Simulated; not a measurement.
# Al2Si4Lu4, PBEsol: a self-consistent calculation at fixed positions

Program: an electronic-structure code (development build), plane waves with its own PAW datasets. The cell is a known structure type with other elements put in, then strained and with its atoms displaced. It was generated, and needn't be a real material.

## Input

Lengths are in Å, energies in eV and positions fractional. Keys for the starting density, mixing and convergence are left out.

```yaml
crystal:
  lattice:
    - [6.889144, 0.038153, 0.049222]
    - [0.038153, 6.924293, 0.038425]
    - [0.030748, 0.024004, 4.258518]
  atoms:
    - { symbol: Al, position: [0.004658, 0.027865, 0.974732] }
    - { symbol: Al, position: [0.486128, 0.495829, 0.005874] }
    - { symbol: Si, position: [0.377381, 0.88628, 0.077285] }
    - { symbol: Si, position: [0.154372, 0.392668, 0.056099] }
    - { symbol: Si, position: [0.620639, 0.133027, 0.947462] }
    - { symbol: Si, position: [0.894802, 0.618223, 0.058299] }
    - { symbol: Lu, position: [0.149496, 0.68024, 0.599096] }
    - { symbol: Lu, position: [0.351219, 0.176995, 0.471772] }
    - { symbol: Lu, position: [0.835381, 0.342056, 0.544272] }
    - { symbol: Lu, position: [0.66112, 0.796117, 0.513773] }
kpoints:
  mp_grid: { grid: [3, 3, 4], shift: [0.0, 0.0, 0.0] }
magnetization:
  spin_polarized: false
scf:
  occupations: { method: cold, width: 0.1567 }
  lower_state_search: "off"
hamiltonian:
  pseudopotentials: { kind: paw }
  xc: pbesol
basis:
  ecutwfc: 420
```

## Result

- Free energy: -61986.0783 eV per cell, -6198.6078 eV per atom (its zero depends on the PAW datasets)
- Energy extrapolated to zero smearing: -61986.0725 eV per cell
- Valence electrons: 122
- k-points at the start of the run: 19
- Spin: not polarised

Electrons near each atom are the smooth valence density's integral over a sphere (radii in Å: Al 1.40, Si 1.40, Lu 1.40). The spheres may overlap, only waves up to 11 Å⁻¹ are summed, and the values aren't ionic charges.

| Atom | Electrons |
|---|---|
| Al 1 | 1.91 |
| Al 2 | 2.10 |
| Si 3 | 3.43 |
| Si 4 | 3.58 |
| Si 5 | 3.45 |
| Si 6 | 3.53 |
| Lu 7 | 23.01 |
| Lu 8 | 23.04 |
| Lu 9 | 22.96 |
| Lu 10 | 22.91 |

Long-wave Fourier components of the smooth valence density, as its integral over the cell times exp(-iG·r), in electrons:

| h k l | d, Å | Re | Im |
|---|---|---|---|
| 0 1 0 | 6.924 | -5.92 | 2.41 |
| 1 0 0 | 6.888 | -0.80 | 1.21 |
| 1 1 0 | 4.910 | -23.7 | -1.51 |
| 1 -1 0 | 4.857 | -20.3 | -7.92 |
| 0 0 1 | 4.258 | -65.4 | 13.9 |
| 1 0 1 | 3.645 | 1.88 | 5.26 |
| 0 1 1 | 3.645 | -6.69 | -8.08 |
| 0 1 -1 | 3.609 | 11.8 | 7.37 |
| 1 0 -1 | 3.599 | 3.29 | -14.5 |
| 0 2 0 | 3.462 | -43.9 | -2.20 |
| 2 0 0 | 3.444 | -26.4 | -0.14 |
| 1 1 1 | 3.246 | 14.1 | 14.9 |
| 1 -1 1 | 3.205 | 8.51 | -9.48 |
| 1 -1 -1 | 3.198 | 12.1 | 21.1 |

This state isn't known to be the ground state.
